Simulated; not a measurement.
# O4Ga2Ag2, a composed functional: a self-consistent calculation at fixed positions

Program: an electronic-structure code (development build), plane waves with its own PAW datasets. The cell is a crystal's, with a point defect. It was generated, and needn't be a real material.

## Input

Lengths are in Å, energies in eV and positions fractional. Keys for the starting density, mixing and convergence are left out.

```yaml
crystal:
  lattice:
    - [3.075873, -0.007545, 0.04621]
    - [-1.544471, 2.631707, -0.005692]
    - [0.188602, 0.082061, 12.438221]
  atoms:
    - { symbol: O, position: [0.321567, 0.683155, 0.073193] }
    - { symbol: O, position: [0.675499, 0.338871, 0.576657] }
    - { symbol: Ga, position: [0.354035, 0.683974, 0.428823] }
    - { symbol: O, position: [0.660862, 0.31376, 0.920798] }
    - { symbol: Ag, position: [0.356966, 0.684899, 0.254003] }
    - { symbol: Ag, position: [0.698225, 0.292188, 0.748359] }
    - { symbol: O, position: [0.965329, 0.969335, 0.998269] }
    - { symbol: Ga, position: [0.034012, 0.021407, 0.503686] }
kpoints:
  mp_grid: { grid: [7, 7, 2], shift: [0.5, 0.0, 0.0] }
magnetization:
  spin_polarized: false
scf:
  occupations: { method: fermi_dirac }
  lower_state_search: "off"
hamiltonian:
  pseudopotentials: { kind: paw }
  xc: { exchange: { pbe: 0.17, rpw86: 0.83 }, correlation: lyp }
basis:
  ecutwfc: 420
```

## Result

- Free energy: -25139.5796 eV per cell, -3142.4474 eV per atom (its zero depends on the PAW datasets)
- Energy extrapolated to zero smearing: -25139.5252 eV per cell
- Valence electrons: 88
- k-points at the start of the run: 50
- Spin: not polarised

Electrons near each atom are the smooth valence density's integral over a sphere (radii in Å: O 0.95, Ga 1.40, Ag 1.40). The spheres may overlap, only waves up to 11 Å⁻¹ are summed, and the values aren't ionic charges.

| Atom | Electrons |
|---|---|
| O 1 | 5.28 |
| O 2 | 5.79 |
| Ga 3 | 13.81 |
| O 4 | 5.30 |
| Ag 5 | 18.23 |
| Ag 6 | 18.04 |
| O 7 | 5.11 |
| Ga 8 | 13.99 |

Long-wave Fourier components of the smooth valence density, as the integral over the cell of the density times exp(-iG·r), in electrons:

| h k l | d, Å | Re | Im |
|---|---|---|---|
| 0 0 1 | 12.433 | -13.5 | -2.19 |
| 0 0 2 | 6.217 | 0.06 | 4.95 |
| 0 0 3 | 4.144 | -5.51 | -4.34 |
| 0 0 4 | 3.108 | 32.7 | 3.21 |
| 1 -1 0 | 2.660 | -13.6 | 6.88 |
| 1 0 0 | 2.648 | -9.54 | -2.45 |
| 0 1 0 | 2.628 | -4.09 | 3.27 |
| 1 -1 1 | 2.611 | 20.8 | -6.18 |
| 1 0 1 | 2.607 | -28.5 | 9.99 |
| 1 -1 -1 | 2.591 | -26.7 | -0.14 |
| 0 1 1 | 2.578 | 26.8 | -0.09 |
| 1 0 -1 | 2.573 | 25.5 | 0.54 |
| 0 1 -1 | 2.564 | -31.2 | -4.33 |
| 0 0 5 | 2.487 | -4.30 | -3.21 |

This state isn't known to be the ground state.
